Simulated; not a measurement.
# MnCoS2, a composed functional: a self-consistent calculation at fixed positions

Program: an electronic-structure code (development build), plane waves with its own PAW datasets. The cell is a known structure type with other elements put in, at an estimated volume. It was generated, and needn't be a real material.

## Input

Lengths are in Å, energies in eV and positions fractional. Keys for the starting density, mixing and convergence are left out.

```yaml
crystal:
  lattice:
    - [1.66878945, 2.89042214, 0.0]
    - [-1.66878945, 2.89042214, 0.0]
    - [0.0, -1.92694842, 6.51502691]
  atoms:
    - { symbol: Mn, position: [0.156, 0.156, 0.468], spin: 4.5 }
    - { symbol: Co, position: [0.0, 0.0, 0.0], spin: 3.0 }
    - { symbol: S, position: [0.2713, 0.2713, 0.8139], spin: 0.0 }
    - { symbol: S, position: [0.7341, 0.7341, 0.2023], spin: 0.0 }
kpoints:
  mp_grid: { grid: [4, 4, 2], shift: [0, 0, 0] }
magnetization:
  spin_polarized: true
scf:
  occupations: { method: cold, width: 0.0641 }
hamiltonian:
  pseudopotentials: { kind: paw }
  xc:
    exchange: pbe
    correlation: pbe
    exx: { coeff: 0.196, omega: 0.258 }
basis:
  ecutwfc: 420
```

## Result

The hybrid ran on the mesh above. Its free energy and density were then corrected to a 6×6×3 mesh, by adding the change that a PBE run showed between the two meshes.

- Free energy: -10829.3793 eV per cell, -2707.3448 eV per atom (its zero depends on the PAW datasets)
- Valence electrons: 44
- k-points at the start of the run: 14
- Spin: collinear
- Total spin moment of the cell: about 3.9 μB

Electrons near each atom are the smooth valence density's integral over a sphere (radii in Å: Mn 1.40, Co 1.39, S 1.32). The spheres may overlap, only waves up to 11 Å⁻¹ are summed, and the values aren't ionic charges. The spin moments are the program's own, from other spheres that don't overlap.

| Atom | Electrons | Spin moment, μB |
|---|---|---|
| Mn 1 | 14.07 | 4.00 |
| Co 2 | 17.09 | -0.73 |
| S 3 | 5.54 | 0.13 |
| S 4 | 5.52 | 0.12 |

Long-wave Fourier components of the smooth valence density, as its integral over the cell times exp(-iG·r), in electrons:

| h k l | d, Å | Re | Im |
|---|---|---|---|
| 0 0 1 | 6.515 | 5.95 | -2.87 |
| 0 0 2 | 3.257 | 18.4 | 4.70 |
| 1 1 -1 | 2.859 | 17.3 | 8.34 |
| 0 1 0 | 2.859 | 17.3 | -8.34 |
| 1 0 0 | 2.859 | 17.3 | -8.34 |
| 0 1 -1 | 2.772 | 3.93 | 8.94 |
| 1 0 -1 | 2.772 | 3.93 | 8.94 |
| 1 1 0 | 2.772 | 3.94 | -8.94 |
| 0 1 1 | 2.488 | 7.94 | 6.23 |
| 1 0 1 | 2.488 | 7.94 | 6.23 |
| 1 1 -2 | 2.488 | 7.96 | -6.23 |
| 0 1 -2 | 2.324 | 10.9 | -8.65 |
| 1 0 -2 | 2.324 | 10.9 | -8.65 |
| 1 1 1 | 2.324 | 10.9 | 8.65 |

This state isn't known to be the ground state.
